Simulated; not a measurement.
# B8Ge4Ca2, LDA: a self-consistent calculation at fixed positions

Program: an electronic-structure code (development build), plane waves with its own PAW datasets. The cell is a known structure type with other elements put in, at an estimated volume, with no exact symmetry. It was generated, and needn't be a real material.

## Input

Lengths are in Å, energies in eV and positions fractional. Keys for the starting density, mixing and convergence are left out.

```yaml
crystal:
  lattice:
    - [5.59838103, -0.0224391, -0.0179302]
    - [-0.01519689, 3.8040059, 0.00791313]
    - [-1.42276633, 0.02016185, 6.9653349]
  atoms:
    - { symbol: B, position: [0.642242, 0.244846, 0.083685] }
    - { symbol: B, position: [0.345244, 0.72818, 0.917398] }
    - { symbol: B, position: [0.132111, 0.264542, 0.048053] }
    - { symbol: B, position: [0.879641, 0.737778, 0.93291] }
    - { symbol: Ge, position: [0.334072, 0.237921, 0.907494] }
    - { symbol: Ge, position: [0.646577, 0.72605, 0.115153] }
    - { symbol: Ca, position: [0.753692, 0.235462, 0.42794] }
    - { symbol: Ca, position: [0.266581, 0.754773, 0.569344] }
    - { symbol: B, position: [0.558091, 0.258625, 0.702253] }
    - { symbol: B, position: [0.471429, 0.751577, 0.309047] }
    - { symbol: B, position: [0.040557, 0.218413, 0.697599] }
    - { symbol: B, position: [0.953383, 0.743477, 0.295131] }
    - { symbol: Ge, position: [0.844648, 0.261196, 0.868398] }
    - { symbol: Ge, position: [0.157142, 0.719457, 0.119528] }
kpoints:
  mp_grid: { grid: [4, 5, 3], shift: [0.0, 0.5, 0.5] }
magnetization:
  spin_polarized: false
scf:
  occupations: { method: gaussian, width: 0.0128 }
  lower_state_search: "off"
hamiltonian:
  pseudopotentials: { kind: paw }
  xc: lda
basis:
  ecutwfc: 420
```

## Result

- Free energy: -21577.5439 eV per cell, -1541.2531 eV per atom (its zero depends on the PAW datasets)
- Energy extrapolated to zero smearing: -21577.5437 eV per cell
- Valence electrons: 100
- k-points at the start of the run: 31
- Spin: not polarised

Electrons near each atom are the smooth valence density's integral over a sphere (radii in Å: B 1.15, Ge 1.40, Ca 1.40). The spheres may overlap, only waves up to 11 Å⁻¹ are summed, and the values aren't ionic charges.

| Atom | Electrons |
|---|---|
| B 1 | 3.40 |
| B 2 | 3.49 |
| B 3 | 3.96 |
| B 4 | 3.39 |
| Ge 5 | 15.06 |
| Ge 6 | 14.83 |
| Ca 7 | 9.05 |
| Ca 8 | 8.96 |
| B 9 | 2.96 |
| B 10 | 3.00 |
| B 11 | 3.11 |
| B 12 | 3.06 |
| Ge 13 | 14.97 |
| Ge 14 | 14.86 |

Long-wave Fourier components of the smooth valence density, as its integral over the cell times exp(-iG·r), in electrons:

| h k l | d, Å | Re | Im |
|---|---|---|---|
| 0 0 1 | 6.961 | 28.7 | -0.62 |
| 1 0 0 | 5.481 | -0.12 | -0.62 |
| 1 0 -1 | 4.808 | -5.04 | -4.26 |
| 1 0 1 | 3.935 | 4.77 | -0.57 |
| 0 1 0 | 3.804 | -3.14 | -0.24 |
| 0 0 2 | 3.480 | 12.4 | -0.32 |
| 0 1 1 | 3.344 | 21.2 | 1.46 |
| 0 1 -1 | 3.332 | -28.4 | -2.98 |
| 1 0 -2 | 3.252 | 6.85 | -6.63 |
| 1 -1 0 | 3.135 | -12.7 | 1.42 |
| 1 1 0 | 3.115 | 11.2 | -2.18 |
| 1 -1 -1 | 2.996 | 10.8 | -0.48 |
| 1 1 -1 | 2.970 | -15.3 | -1.13 |
| 2 0 -1 | 2.748 | 19.1 | -0.59 |

This state isn't known to be the ground state.
